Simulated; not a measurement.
# In4La4Sc2, PBE: a self-consistent calculation at fixed positions

Program: an electronic-structure code (development build), plane waves with its own PAW datasets. The cell is a known structure type with other elements put in, then strained and with its atoms displaced. It was generated, and needn't be a real material.

## Input

Lengths are in Å, energies in eV and positions fractional. Keys for the starting density, mixing and convergence are left out.

```yaml
crystal:
  lattice:
    - [4.446827, 0.166196, -0.030015]
    - [-2.079483, 3.622682, -0.075569]
    - [-0.128261, -0.446929, 18.315629]
  atoms:
    - { symbol: In, position: [0.330211, 0.65875, 0.173306] }
    - { symbol: In, position: [0.670754, 0.35571, 0.673745] }
    - { symbol: In, position: [0.331063, 0.657721, 0.327594] }
    - { symbol: In, position: [0.658355, 0.325446, 0.830176] }
    - { symbol: La, position: [0.340904, 0.680535, 0.603665] }
    - { symbol: La, position: [0.661773, 0.327981, 0.105605] }
    - { symbol: La, position: [0.342104, 0.670051, 0.898462] }
    - { symbol: La, position: [0.676087, 0.351995, 0.397244] }
    - { symbol: Sc, position: [0.001016, 0.012043, 0.003815] }
    - { symbol: Sc, position: [0.000575, 0.00661, 0.495436] }
kpoints:
  mp_grid: { grid: [5, 5, 1], shift: [0.0, 0.5, 0.5] }
magnetization:
  spin_polarized: false
scf:
  occupations: { method: fermi_dirac }
  lower_state_search: "off"
hamiltonian:
  pseudopotentials: { kind: paw }
  xc: pbe
basis:
  ecutwfc: 420
```

## Result

- Free energy: -51654.9800 eV per cell, -5165.4980 eV per atom (its zero depends on the PAW datasets)
- Energy extrapolated to zero smearing: -51654.7735 eV per cell
- Valence electrons: 118
- k-points at the start of the run: 13
- Spin: not polarised

Electrons near each atom are the smooth valence density's integral over a sphere (radii in Å: In 1.40, La 1.40, Sc 1.40). The spheres may overlap, only waves up to 11 Å⁻¹ are summed, and the values aren't ionic charges.

| Atom | Electrons |
|---|---|
| In 1 | 11.70 |
| In 2 | 11.68 |
| In 3 | 11.69 |
| In 4 | 11.69 |
| La 5 | 8.45 |
| La 6 | 8.48 |
| La 7 | 8.47 |
| La 8 | 8.50 |
| Sc 9 | 9.56 |
| Sc 10 | 9.58 |

Long-wave Fourier components of the smooth valence density, as its integral over the cell times exp(-iG·r), in electrons:

| h k l | d, Å | Re | Im |
|---|---|---|---|
| 0 0 1 | 18.298 | 0.18 | -0.82 |
| 0 0 2 | 9.149 | 3.62 | 0.35 |
| 0 0 3 | 6.099 | -0.16 | -0.85 |
| 0 0 4 | 4.575 | -21.8 | 1.36 |
| 1 0 0 | 3.938 | -15.0 | 0.03 |
| 1 0 -1 | 3.878 | 15.4 | 0.85 |
| 1 0 1 | 3.822 | -16.8 | -1.39 |
| 0 1 0 | 3.695 | -15.0 | -0.35 |
| 1 -1 0 | 3.683 | -11.9 | 0.46 |
| 1 0 -2 | 3.664 | 21.4 | 0.37 |
| 0 0 5 | 3.660 | -0.61 | -1.74 |
| 0 1 -1 | 3.656 | -14.0 | -1.59 |
| 1 -1 1 | 3.621 | 15.9 | 0.42 |
| 1 -1 -1 | 3.600 | -16.9 | 0.71 |

This state isn't known to be the ground state.
